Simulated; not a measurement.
# Lu2Si2O7, a composed functional: a self-consistent calculation at fixed positions

Program: an electronic-structure code (development build), plane waves with its own PAW datasets. The cell is a known structure type with other elements put in, at an estimated volume, with no exact symmetry. It was generated, and needn't be a real material.

## Input

Lengths are in Å, energies in eV and positions fractional. Keys for the starting density, mixing and convergence are left out.

```yaml
crystal:
  lattice:
    - [3.40823026, 4.40952022, 0.00379]
    - [3.42862125, -4.42512618, -0.00872975]
    - [0.99293132, -0.00878941, -4.59834591]
  atoms:
    - { symbol: Lu, position: [0.315711, 0.715411, 0.994096] }
    - { symbol: Lu, position: [0.674474, 0.310693, 0.018198] }
    - { symbol: Si, position: [0.21946, 0.237992, 0.598023] }
    - { symbol: Si, position: [0.789088, 0.797792, 0.402848] }
    - { symbol: O, position: [0.00519, 0.008478, 0.483191] }
    - { symbol: O, position: [0.380851, 0.388567, 0.284106] }
    - { symbol: O, position: [0.614454, 0.61477, 0.721759] }
    - { symbol: O, position: [0.390632, 0.081597, 0.789359] }
    - { symbol: O, position: [0.942314, 0.642683, 0.195733] }
    - { symbol: O, position: [0.612659, 0.920261, 0.211219] }
    - { symbol: O, position: [0.104111, 0.385042, 0.754526] }
kpoints:
  mp_grid: { grid: [4, 4, 4], shift: [0.5, 0.5, 0.5] }
magnetization:
  spin_polarized: false
scf:
  occupations: { method: fermi_dirac }
  lower_state_search: "off"
hamiltonian:
  pseudopotentials: { kind: paw }
  xc: { exchange: pbe, correlation: pbe }
basis:
  ecutwfc: 420
```

## Result

- Free energy: -34724.2759 eV per cell, -3156.7524 eV per atom (its zero depends on the PAW datasets)
- Energy extrapolated to zero smearing: -34724.2759 eV per cell
- Valence electrons: 100
- k-points at the start of the run: 32
- Spin: not polarised

Electrons near each atom are the smooth valence density's integral over a sphere (radii in Å: Lu 1.40, Si 1.40, O 0.95). The spheres may overlap, only waves up to 11 Å⁻¹ are summed, and the values aren't ionic charges.

| Atom | Electrons |
|---|---|
| Lu 1 | 23.21 |
| Lu 2 | 23.06 |
| Si 3 | 7.89 |
| Si 4 | 6.85 |
| O 5 | 5.96 |
| O 6 | 5.91 |
| O 7 | 5.84 |
| O 8 | 5.86 |
| O 9 | 5.85 |
| O 10 | 5.89 |
| O 11 | 6.03 |

Long-wave Fourier components of the smooth valence density, as the integral over the cell of the density times exp(-iG·r), in electrons:

| h k l | d, Å | Re | Im |
|---|---|---|---|
| 0 1 0 | 5.339 | -12.6 | 1.37 |
| 1 0 0 | 5.319 | -19.0 | -2.29 |
| 0 0 1 | 4.598 | 34.9 | -1.78 |
| 1 -1 0 | 4.417 | -16.3 | -2.45 |
| 0 1 1 | 3.822 | -9.89 | 1.82 |
| 1 0 1 | 3.807 | -12.1 | -0.26 |
| 1 1 0 | 3.341 | 21.1 | 0.39 |
| 1 0 -1 | 3.223 | -27.0 | 0.66 |
| 0 1 -1 | 3.222 | -16.9 | 3.34 |
| 1 -1 -1 | 3.190 | -33.4 | -5.35 |
| 1 -1 1 | 3.181 | -37.6 | -3.81 |
| 1 1 1 | 3.024 | 40.9 | -3.73 |
| 1 -2 0 | 2.699 | 21.9 | 5.39 |
| 2 -1 0 | 2.691 | 27.4 | 3.62 |

This state isn't known to be the ground state.
